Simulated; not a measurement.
# Y4Se8Cu4, r2SCAN: a self-consistent calculation at fixed positions

Program: an electronic-structure code (development build), plane waves with its own PAW datasets. The cell is a known structure type with other elements put in, at an estimated volume. It was generated, and needn't be a real material.

## Input

Lengths are in Å, energies in eV and positions fractional. Keys for the starting density, mixing and convergence are left out.

```yaml
crystal:
  lattice:
    - [6.699285, 0.0, 0.0]
    - [0.0, 7.372897, 0.0]
    - [-1.041549, 0.0, 6.937671]
  atoms:
    - { symbol: "Y", position: [0.8074, 0.05211, 0.19748] }
    - { symbol: "Y", position: [0.1926, 0.55211, 0.30252] }
    - { symbol: "Y", position: [0.1926, 0.94789, 0.80252] }
    - { symbol: "Y", position: [0.8074, 0.44789, 0.69748] }
    - { symbol: Se, position: [0.4115, 0.61591, 0.71912] }
    - { symbol: Se, position: [0.5885, 0.11591, 0.78088] }
    - { symbol: Se, position: [0.5885, 0.38409, 0.28088] }
    - { symbol: Se, position: [0.4115, 0.88409, 0.21912] }
    - { symbol: Cu, position: [0.41284, 0.15604, 0.43767] }
    - { symbol: Cu, position: [0.58716, 0.65604, 0.06233] }
    - { symbol: Cu, position: [0.58716, 0.84396, 0.56233] }
    - { symbol: Cu, position: [0.41284, 0.34396, 0.93767] }
    - { symbol: Se, position: [0.08125, 0.228, 0.50074] }
    - { symbol: Se, position: [0.91875, 0.728, 0.99926] }
    - { symbol: Se, position: [0.91875, 0.772, 0.49926] }
    - { symbol: Se, position: [0.08125, 0.272, 0.00074] }
kpoints:
  mp_grid: { grid: [3, 3, 3], shift: [0.5, 0.0, 0.5] }
magnetization:
  spin_polarized: false
scf:
  occupations: { method: fermi_dirac }
  lower_state_search: "off"
hamiltonian:
  pseudopotentials: { kind: paw }
  xc: r2scan
basis:
  ecutwfc: 500
```

## Result

- Free energy: -85811.4694 eV per cell, -5363.2168 eV per atom (its zero depends on the PAW datasets)
- Energy extrapolated to zero smearing: -85811.4692 eV per cell
- Valence electrons: 248
- k-points at the start of the run: 10
- Spin: not polarised

Electrons near each atom are the smooth valence density's integral over a sphere (radii in Å: Y 1.40, Se 1.40, Cu 1.40). The spheres may overlap, only waves up to 11 Å⁻¹ are summed, and the values aren't ionic charges.

| Atom | Electrons |
|---|---|
| Y 1 | 8.70 |
| Y 2 | 8.70 |
| Y 3 | 8.70 |
| Y 4 | 8.70 |
| Se 5 | 15.24 |
| Se 6 | 15.24 |
| Se 7 | 15.24 |
| Se 8 | 15.24 |
| Cu 9 | 18.63 |
| Cu 10 | 18.63 |
| Cu 11 | 18.63 |
| Cu 12 | 18.63 |
| Se 13 | 15.24 |
| Se 14 | 15.24 |
| Se 15 | 15.24 |
| Se 16 | 15.24 |

Long-wave Fourier components of the smooth valence density, as the integral over the cell of the density times exp(-iG·r), in electrons:

| h k l | d, Å | Re | Im |
|---|---|---|---|
| 1 0 0 | 6.625 | -46.8 | 0.00 |
| 0 1 1 | 5.053 | -25.1 | 0.00 |
| 0 1 -1 | 5.053 | -25.1 | 0.00 |
| 1 1 0 | 4.928 | -27.4 | 0.00 |
| 1 -1 0 | 4.928 | 27.4 | 0.00 |
| 1 1 -1 | 4.245 | 22.9 | 0.00 |
| 1 -1 -1 | 4.245 | 22.9 | 0.00 |
| 1 1 1 | 3.823 | 14.3 | 0.00 |
| 1 -1 1 | 3.823 | 14.3 | 0.00 |
| 0 2 0 | 3.686 | -45.8 | 0.00 |
| 0 0 2 | 3.469 | 28.4 | 0.00 |
| 2 0 0 | 3.312 | 55.5 | 0.00 |
| 1 0 -2 | 3.280 | 7.99 | 0.00 |
| 0 2 1 | 3.255 | 10.5 | 0.00 |

This state isn't known to be the ground state.
